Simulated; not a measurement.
# DyPd, r2SCAN: a self-consistent calculation at fixed positions

Program: an electronic-structure code (development build), plane waves with its own PAW datasets. The cell is a known structure type with other elements put in, at an estimated volume. It was generated, and needn't be a real material.

## Input

Lengths are in Å, energies in eV and positions fractional. Keys for the starting density, mixing and convergence are left out.

```yaml
crystal:
  lattice:
    - [3.455157, 0.0, 0.0]
    - [0.0, 3.455157, 0.0]
    - [0.0, 0.0, 3.455157]
  atoms:
    - { symbol: Dy, position: [0.5, 0.5, 0.5] }
    - { symbol: Pd, position: [0.0, 0.0, 0.0] }
kpoints:
  mp_grid: { grid: [5, 5, 5], shift: [0.0, 0.0, 0.0] }
magnetization:
  spin_polarized: false
scf:
  occupations: { method: fermi_dirac }
  lower_state_search: standard
hamiltonian:
  pseudopotentials: { kind: paw }
  xc: r2scan
basis:
  ecutwfc: 500
```

## Result

- Free energy: -17600.8545 eV per cell, -8800.4273 eV per atom (its zero depends on the PAW datasets)
- Energy extrapolated to zero smearing: -17600.6876 eV per cell
- Valence electrons: 38
- k-points at the start of the run: 63 (the crystal's symmetry wasn't imposed)
- Spin: not polarised

Electrons near each atom are the smooth valence density's integral over a sphere (radii in Å: Dy 1.40, Pd 1.40). The spheres may overlap, only waves up to 11 Å⁻¹ are summed, and the values aren't ionic charges.

| Atom | Electrons |
|---|---|
| Dy 1 | 17.94 |
| Pd 2 | 17.37 |

Long-wave Fourier components of the smooth valence density, as its integral over the cell times exp(-iG·r), in electrons:

| h k l | d, Å | Re | Im |
|---|---|---|---|
| 0 0 1 | 3.455 | -0.89 | 0.00 |
| 0 1 0 | 3.455 | -0.89 | 0.00 |
| 1 0 0 | 3.455 | -0.89 | 0.00 |
| 0 1 1 | 2.443 | 20.3 | 0.00 |
| 0 1 -1 | 2.443 | 20.3 | 0.00 |
| 1 0 1 | 2.443 | 20.3 | 0.00 |
| 1 0 -1 | 2.443 | 20.3 | 0.00 |
| 1 1 0 | 2.443 | 20.3 | 0.00 |
| 1 -1 0 | 2.443 | 20.3 | 0.00 |
| 1 1 1 | 1.995 | -1.39 | 0.00 |
| 1 1 -1 | 1.995 | -1.39 | 0.00 |
| 1 -1 1 | 1.995 | -1.39 | 0.00 |
| 1 -1 -1 | 1.995 | -1.39 | 0.00 |
| 0 0 2 | 1.728 | 12.8 | 0.00 |

This state isn't known to be the ground state.
